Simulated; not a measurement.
# Tb3Ge4Cu4, r2SCAN: a self-consistent calculation at fixed positions

Program: an electronic-structure code (development build), plane waves with its own PAW datasets. The cell is a slab in vacuum. It was generated, and needn't be a real material.

## Input

Lengths are in Å, energies in eV and positions fractional. Keys for the starting density, mixing and convergence are left out.

```yaml
crystal:
  lattice:
    - [6.67943, 0.0, 0.0]
    - [-3.415465, -9.258053, 0.0]
    - [0.0, 0.0, 19.0618519]
  atoms:
    - { symbol: Tb, position: [0.104024, 0.204501, 0.4492095] }
    - { symbol: Tb, position: [0.80183, 0.611424, 0.48319438] }
    - { symbol: Tb, position: [0.378227, 0.759955, 0.54800007] }
    - { symbol: Ge, position: [0.633913, 0.288272, 0.49387443] }
    - { symbol: Ge, position: [0.261409, 0.517034, 0.4459168] }
    - { symbol: Cu, position: [0.388457, 0.415803, 0.54773061] }
    - { symbol: Cu, position: [0.358403, 0.091528, 0.5540832] }
    - { symbol: Cu, position: [0.023994, 0.418924, 0.54530803] }
    - { symbol: Cu, position: [0.728224, 0.093334, 0.55165162] }
    - { symbol: Ge, position: [0.143028, 0.902477, 0.47042232] }
    - { symbol: Ge, position: [0.757783, 0.908705, 0.47086992] }
kpoints:
  mp_grid: { grid: [3, 2, 1], shift: [0.0, 0.5, 0.0] }
magnetization:
  spin_polarized: false
scf:
  occupations: { method: fermi_dirac, width: 0.0265 }
hamiltonian:
  pseudopotentials: { kind: paw }
  xc: r2scan
efield:
  axis: 3
  dipole_correction: true
basis:
  ecutwfc: 500
```

## Result

- Free energy: -73585.7702 eV per cell, -6689.6155 eV per atom (its zero depends on the PAW datasets)
- Energy extrapolated to zero smearing: -73585.7499 eV per cell
- Valence electrons: 189
- k-points at the start of the run: 3
- Spin: not polarised

Electrons near each atom are the smooth valence density's integral over a sphere (radii in Å: Tb 1.40, Ge 1.40, Cu 1.40). The spheres may overlap, only waves up to 11 Å⁻¹ are summed, and the values aren't ionic charges.

| Atom | Electrons |
|---|---|
| Tb 1 | 16.74 |
| Tb 2 | 16.71 |
| Tb 3 | 16.74 |
| Ge 4 | 12.91 |
| Ge 5 | 12.91 |
| Cu 6 | 18.46 |
| Cu 7 | 18.40 |
| Cu 8 | 18.44 |
| Cu 9 | 18.40 |
| Ge 10 | 12.93 |
| Ge 11 | 12.94 |

Long-wave Fourier components of the smooth valence density, as its integral over the cell times exp(-iG·r), in electrons:

| h k l | d, Å | Re | Im |
|---|---|---|---|
| 0 0 1 | 19.062 | -180 | 10.6 |
| 0 0 2 | 9.531 | 155 | -19.7 |
| 0 1 0 | 9.258 | -2.85 | -23.0 |
| 0 1 1 | 8.328 | 8.48 | 22.9 |
| 0 1 -1 | 8.328 | -2.55 | 19.9 |
| 0 1 2 | 6.641 | -13.8 | -19.1 |
| 0 1 -2 | 6.641 | 7.29 | -14.4 |
| 0 0 3 | 6.354 | -119 | 25.7 |
| 1 -1 0 | 6.299 | -2.58 | 15.0 |
| 1 0 0 | 6.267 | -4.14 | -16.6 |
| 1 -1 1 | 5.981 | 1.65 | -25.3 |
| 1 -1 -1 | 5.981 | 3.02 | -0.82 |
| 1 0 1 | 5.953 | 5.16 | 2.06 |
| 1 0 -1 | 5.953 | 2.23 | 26.7 |

This state isn't known to be the ground state.
